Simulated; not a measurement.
# Zn2Fe4, PBE: a self-consistent calculation at fixed positions

Program: an electronic-structure code (development build), plane waves with its own PAW datasets. The cell is a known structure type with other elements put in, then strained and with its atoms displaced. It was generated, and needn't be a real material.

## Input

Lengths are in Å, energies in eV and positions fractional. Keys for the starting density, mixing and convergence are left out.

```yaml
crystal:
  lattice:
    - [-0.01383, 3.372943, 3.383098]
    - [3.361762, -0.031316, 3.400584]
    - [3.35707, 3.385738, -0.026625]
  atoms:
    - { symbol: Zn, position: [0.992847, 0.004561, 0.997102] }
    - { symbol: Zn, position: [0.255024, 0.264217, 0.249017] }
    - { symbol: Fe, position: [0.625191, 0.642794, 0.617073] }
    - { symbol: Fe, position: [0.098992, 0.617605, 0.647633] }
    - { symbol: Fe, position: [0.616681, 0.635924, 0.11013] }
    - { symbol: Fe, position: [0.637039, 0.115006, 0.626617] }
kpoints:
  mp_grid: { grid: [5, 5, 5], shift: [0.5, 0.5, 0.5] }
magnetization:
  spin_polarized: false
scf:
  occupations: { method: fermi_dirac }
  lower_state_search: "off"
hamiltonian:
  pseudopotentials: { kind: paw }
  xc: pbe
basis:
  ecutwfc: 420
```

## Result

- Free energy: -24557.5332 eV per cell, -4092.9222 eV per atom (its zero depends on the PAW datasets)
- Energy extrapolated to zero smearing: -24557.2979 eV per cell
- Valence electrons: 88
- k-points at the start of the run: 63
- Spin: not polarised

Electrons near each atom are the smooth valence density's integral over a sphere (radii in Å: Zn 1.40, Fe 1.40). The spheres may overlap, only waves up to 11 Å⁻¹ are summed, and the values aren't ionic charges.

| Atom | Electrons |
|---|---|
| Zn 1 | 11.30 |
| Zn 2 | 11.27 |
| Fe 3 | 16.06 |
| Fe 4 | 16.06 |
| Fe 5 | 16.04 |
| Fe 6 | 16.03 |

Long-wave Fourier components of the smooth valence density, as its integral over the cell times exp(-iG·r), in electrons:

| h k l | d, Å | Re | Im |
|---|---|---|---|
| 0 1 0 | 3.933 | -7.79 | 10.3 |
| 0 0 1 | 3.926 | -6.88 | 10.7 |
| 1 0 0 | 3.907 | -7.47 | 11.0 |
| 1 1 1 | 3.885 | -5.96 | -10.2 |
| 1 1 0 | 3.405 | -3.94 | 1.05 |
| 1 0 1 | 3.395 | -2.53 | 0.72 |
| 0 1 1 | 3.366 | -2.86 | 0.72 |
| 0 1 -1 | 2.420 | 14.5 | 0.09 |
| 1 0 -1 | 2.397 | 15.1 | -3.77 |
| 1 -1 0 | 2.397 | 14.6 | 3.41 |
| 1 2 1 | 2.391 | 14.5 | 1.07 |
| 2 1 1 | 2.389 | 14.7 | -1.81 |
| 1 1 2 | 2.384 | 14.6 | -2.98 |
| 1 1 -1 | 2.058 | 19.9 | -15.9 |

This state isn't known to be the ground state.
